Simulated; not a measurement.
# KFSe2, r2SCAN: a self-consistent calculation at fixed positions

Program: an electronic-structure code (development build), plane waves with its own PAW datasets. The cell is a known structure type with other elements put in, then strained and with its atoms displaced. It was generated, and needn't be a real material.

## Input

Lengths are in Å, energies in eV and positions fractional. Keys for the starting density, mixing and convergence are left out.

```yaml
crystal:
  lattice:
    - [4.135202, 0.059528, 0.193543]
    - [-2.016048, 3.601894, -0.106807]
    - [-1.711005, 1.160466, 6.756089]
  atoms:
    - { symbol: K, position: [0.984848, 0.989109, 0.000729] }
    - { symbol: F, position: [0.484962, 0.485945, 0.506632] }
    - { symbol: Se, position: [0.210439, 0.723783, 0.718855] }
    - { symbol: Se, position: [0.717382, 0.212937, 0.279631] }
kpoints:
  mp_grid: { grid: [5, 5, 3], shift: [0.0, 0.0, 0.5] }
magnetization:
  spin_polarized: false
scf:
  occupations: { method: fermi_dirac }
  lower_state_search: "off"
hamiltonian:
  pseudopotentials: { kind: paw }
  xc: r2scan
basis:
  ecutwfc: 500
```

## Result

- Free energy: -13304.4683 eV per cell, -3326.1171 eV per atom (its zero depends on the PAW datasets)
- Energy extrapolated to zero smearing: -13304.3053 eV per cell
- Valence electrons: 48
- k-points at the start of the run: 38
- Spin: not polarised

Electrons near each atom are the smooth valence density's integral over a sphere (radii in Å: K 1.40, F 0.96, Se 1.40). The spheres may overlap, only waves up to 11 Å⁻¹ are summed, and the values aren't ionic charges.

| Atom | Electrons |
|---|---|
| K 1 | 7.94 |
| F 2 | 6.50 |
| Se 3 | 14.58 |
| Se 4 | 14.59 |

Long-wave Fourier components of the smooth valence density, as its integral over the cell times exp(-iG·r), in electrons:

| h k l | d, Å | Re | Im |
|---|---|---|---|
| 0 0 1 | 6.833 | -4.59 | 0.21 |
| 1 0 0 | 3.623 | 0.41 | 0.08 |
| 0 1 0 | 3.580 | 0.67 | -0.01 |
| 1 -1 0 | 3.438 | -11.9 | -0.46 |
| 1 -1 -1 | 3.438 | 2.91 | -0.02 |
| 0 0 2 | 3.416 | -10.3 | -0.73 |
| 0 1 1 | 3.414 | -11.2 | -4.02 |
| 1 0 -1 | 3.337 | -11.0 | -3.66 |
| 1 0 1 | 3.081 | 31.4 | 5.66 |
| 0 1 -1 | 2.973 | 30.9 | 5.11 |
| 1 -1 1 | 2.801 | 4.42 | 0.46 |
| 1 -1 -2 | 2.801 | 29.7 | 1.00 |
| 0 1 2 | 2.708 | 6.03 | 1.64 |
| 1 0 -2 | 2.614 | 6.09 | 1.04 |

This state isn't known to be the ground state.
